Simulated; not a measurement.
# GeS4SrLi2, a composed functional: a self-consistent calculation at fixed positions

Program: an electronic-structure code (development build), plane waves with its own PAW datasets. The cell is strained, with displaced atoms. It was generated, and needn't be a real material.

## Input

Lengths are in Å, energies in eV and positions fractional. Keys for the starting density, mixing and convergence are left out.

```yaml
crystal:
  lattice:
    - [-3.433295, 3.305474, 4.116369]
    - [3.385664, -3.195437, 3.983294]
    - [3.42203, 3.184172, -4.023496]
  atoms:
    - { symbol: Ge, position: [0.453689, 0.495527, 0.981144] }
    - { symbol: S, position: [0.078955, 0.542186, 0.943009] }
    - { symbol: S, position: [0.516494, 0.476532, 0.662796] }
    - { symbol: S, position: [0.539659, 0.114143, 0.972547] }
    - { symbol: S, position: [0.884303, 0.880041, 0.461108] }
    - { symbol: Sr, position: [0.972953, 0.000687, 0.976041] }
    - { symbol: Li, position: [0.737514, 0.219533, 0.480029] }
    - { symbol: Li, position: [0.274004, 0.771471, 0.521751] }
kpoints:
  mp_grid: { grid: [4, 4, 4], shift: [0.5, 0.5, 0.0] }
magnetization:
  spin_polarized: false
scf:
  occupations: { method: fermi_dirac, width: 0.0359 }
  lower_state_search: "off"
hamiltonian:
  pseudopotentials: { kind: paw }
  xc: { exchange: pbe, correlation: lda }
basis:
  ecutwfc: 420
```

## Result

- Free energy: -12017.0742 eV per cell, -1502.1343 eV per atom (its zero depends on the PAW datasets)
- Energy extrapolated to zero smearing: -12017.0742 eV per cell
- Valence electrons: 54
- k-points at the start of the run: 32
- Spin: not polarised

Electrons near each atom are the smooth valence density's integral over a sphere (radii in Å: Ge 1.40, S 1.32, Sr 1.40, Li 1.40). The spheres may overlap, only waves up to 11 Å⁻¹ are summed, and the values aren't ionic charges.

| Atom | Electrons |
|---|---|
| Ge 1 | 12.97 |
| S 2 | 5.34 |
| S 3 | 5.47 |
| S 4 | 5.37 |
| S 5 | 5.34 |
| Sr 6 | 8.04 |
| Li 7 | 2.88 |
| Li 8 | 2.74 |

Long-wave Fourier components of the smooth valence density, as its integral over the cell times exp(-iG·r), in electrons:

| h k l | d, Å | Re | Im |
|---|---|---|---|
| 1 0 -1 | 5.241 | -7.23 | -2.01 |
| 0 1 0 | 5.181 | -6.02 | 0.36 |
| 1 0 0 | 5.133 | -6.34 | 0.44 |
| 0 1 -1 | 4.995 | -7.94 | 0.99 |
| 1 -1 0 | 4.704 | 13.8 | 2.30 |
| 0 0 1 | 4.689 | 15.6 | 7.46 |
| 1 1 -1 | 4.048 | 6.13 | 2.19 |
| 1 -1 -1 | 3.404 | 7.82 | 0.81 |
| 1 -1 1 | 3.244 | 8.41 | 5.06 |
| 2 0 -1 | 3.112 | 17.2 | -4.50 |
| 1 1 0 | 3.083 | 17.1 | 11.1 |
| 1 1 -2 | 3.046 | 17.2 | 10.3 |
| 0 2 -1 | 3.026 | 18.1 | -11.2 |
| 2 -1 -1 | 2.850 | -2.75 | -0.20 |

This state isn't known to be the ground state.
